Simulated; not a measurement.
# GdFeTl2, a composed functional: a self-consistent calculation at fixed positions

Program: an electronic-structure code (development build), plane waves with its own PAW datasets. The cell is a known structure type with other elements put in, then strained and with its atoms displaced. It was generated, and needn't be a real material.

## Input

Lengths are in Å, energies in eV and positions fractional. Keys for the starting density, mixing and convergence are left out.

```yaml
crystal:
  lattice:
    - [4.753818, 0.033984, -0.002346]
    - [0.033984, 4.788696, -0.007723]
    - [-0.002043, -0.006724, 4.098105]
  atoms:
    - { symbol: Gd, position: [0.483436, 0.464554, 0.444253] }
    - { symbol: Fe, position: [0.009702, 0.016961, 0.028299] }
    - { symbol: Tl, position: [0.505635, 0.995591, 0.005831] }
    - { symbol: Tl, position: [0.989271, 0.482888, 0.955865] }
kpoints:
  mp_grid: { grid: [4, 4, 5], shift: [0.0, 0.0, 0.0] }
magnetization:
  spin_polarized: false
scf:
  occupations: { method: tetrahedron }
  lower_state_search: "off"
hamiltonian:
  pseudopotentials: { kind: paw }
  xc: { exchange: { rpbe: 0.4, rpw86: 0.6 }, correlation: lda }
basis:
  ecutwfc: 420
```

## Result

- Free energy: -37154.5867 eV per cell, -9288.6467 eV per atom (its zero depends on the PAW datasets)
- Valence electrons: 60
- k-points at the start of the run: 42
- Spin: not polarised

Electrons near each atom are the smooth valence density's integral over a sphere (radii in Å: Gd 1.40, Fe 1.40, Tl 1.40). The spheres may overlap, only waves up to 11 Å⁻¹ are summed, and the values aren't ionic charges.

| Atom | Electrons |
|---|---|
| Gd 1 | 15.96 |
| Fe 2 | 16.08 |
| Tl 3 | 11.71 |
| Tl 4 | 11.70 |

Long-wave Fourier components of the smooth valence density, as its integral over the cell times exp(-iG·r), in electrons:

| h k l | d, Å | Re | Im |
|---|---|---|---|
| 0 1 0 | 4.788 | 0.25 | -5.41 |
| 1 0 0 | 4.753 | -0.01 | -1.31 |
| 0 0 1 | 4.098 | 18.6 | -4.72 |
| 1 1 0 | 3.398 | 7.63 | 0.39 |
| 1 -1 0 | 3.350 | 8.23 | -0.01 |
| 0 1 -1 | 3.119 | 22.7 | 1.11 |
| 0 1 1 | 3.108 | 20.9 | -0.15 |
| 1 0 -1 | 3.105 | 22.0 | -2.84 |
| 1 0 1 | 3.102 | 20.7 | 4.97 |
| 1 1 -1 | 2.619 | -10.5 | 0.74 |
| 1 1 1 | 2.612 | -8.48 | -11.7 |
| 1 -1 1 | 2.596 | -10.0 | -4.27 |
| 1 -1 -1 | 2.591 | -9.35 | 8.46 |
| 0 2 0 | 2.394 | 27.4 | 2.95 |

A later search on this cell and these settings reached a state 1.2 meV per atom lower, so the state above isn't the ground state.
